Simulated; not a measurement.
# Mn6CdPd, PBE: a self-consistent calculation at fixed positions

Program: an electronic-structure code (development build), plane waves with its own PAW datasets. The cell is disordered. It was generated, and needn't be a real material.

## Input

Lengths are in Å, energies in eV and positions fractional. Keys for the starting density, mixing and convergence are left out.

```yaml
crystal:
  lattice:
    - [5.395038, -0.038736, 0.003461]
    - [-0.798949, 5.000447, 0.283637]
    - [0.208363, 0.293977, 5.137069]
  atoms:
    - { symbol: Mn, position: [0.641734, 0.141203, 0.483093] }
    - { symbol: Mn, position: [0.188266, 0.117578, 0.693516] }
    - { symbol: Mn, position: [0.879108, 0.657324, 0.117015] }
    - { symbol: Mn, position: [0.255345, 0.399931, 0.200108] }
    - { symbol: Mn, position: [0.338314, 0.920519, 0.144913] }
    - { symbol: Mn, position: [0.531367, 0.680871, 0.779692] }
    - { symbol: Cd, position: [0.963799, 0.550343, 0.617021] }
    - { symbol: Pd, position: [0.79617, 0.156138, 0.992886] }
kpoints:
  mp_grid: { grid: [4, 4, 4], shift: [0.0, 0.0, 0.5] }
magnetization:
  spin_polarized: false
scf:
  occupations: { method: fermi_dirac }
  lower_state_search: "off"
hamiltonian:
  pseudopotentials: { kind: paw }
  xc: pbe
basis:
  ecutwfc: 420
```

## Result

- Free energy: -38610.6030 eV per cell, -4826.3254 eV per atom (its zero depends on the PAW datasets)
- Energy extrapolated to zero smearing: -38610.2531 eV per cell
- Valence electrons: 128
- k-points at the start of the run: 32
- Spin: not polarised

Electrons near each atom are the smooth valence density's integral over a sphere (radii in Å: Mn 1.40, Cd 1.40, Pd 1.40). The spheres may overlap, only waves up to 11 Å⁻¹ are summed, and the values aren't ionic charges.

| Atom | Electrons |
|---|---|
| Mn 1 | 14.22 |
| Mn 2 | 14.17 |
| Mn 3 | 14.30 |
| Mn 4 | 14.21 |
| Mn 5 | 14.32 |
| Mn 6 | 14.17 |
| Cd 7 | 18.98 |
| Pd 8 | 17.32 |

Long-wave Fourier components of the smooth valence density, as its integral over the cell times exp(-iG·r), in electrons:

| h k l | d, Å | Re | Im |
|---|---|---|---|
| 1 0 0 | 5.312 | 7.30 | 4.12 |
| 0 0 1 | 5.112 | 9.23 | 4.41 |
| 0 1 0 | 4.970 | -1.65 | -4.94 |
| 1 -1 0 | 3.983 | -17.4 | -1.15 |
| 1 0 1 | 3.797 | -8.80 | 5.18 |
| 0 1 1 | 3.786 | 3.38 | 5.87 |
| 1 0 -1 | 3.579 | 6.32 | -1.58 |
| 0 1 -1 | 3.376 | 7.35 | 8.91 |
| 1 1 0 | 3.356 | -18.9 | -4.67 |
| 1 -1 -1 | 3.216 | 10.3 | 1.54 |
| 1 -1 1 | 3.072 | 4.28 | 16.9 |
| 1 1 1 | 2.965 | 31.5 | -4.97 |
| 1 1 -1 | 2.669 | -9.25 | -10.3 |
| 2 0 0 | 2.656 | -10.9 | 10.1 |

This state isn't known to be the ground state.
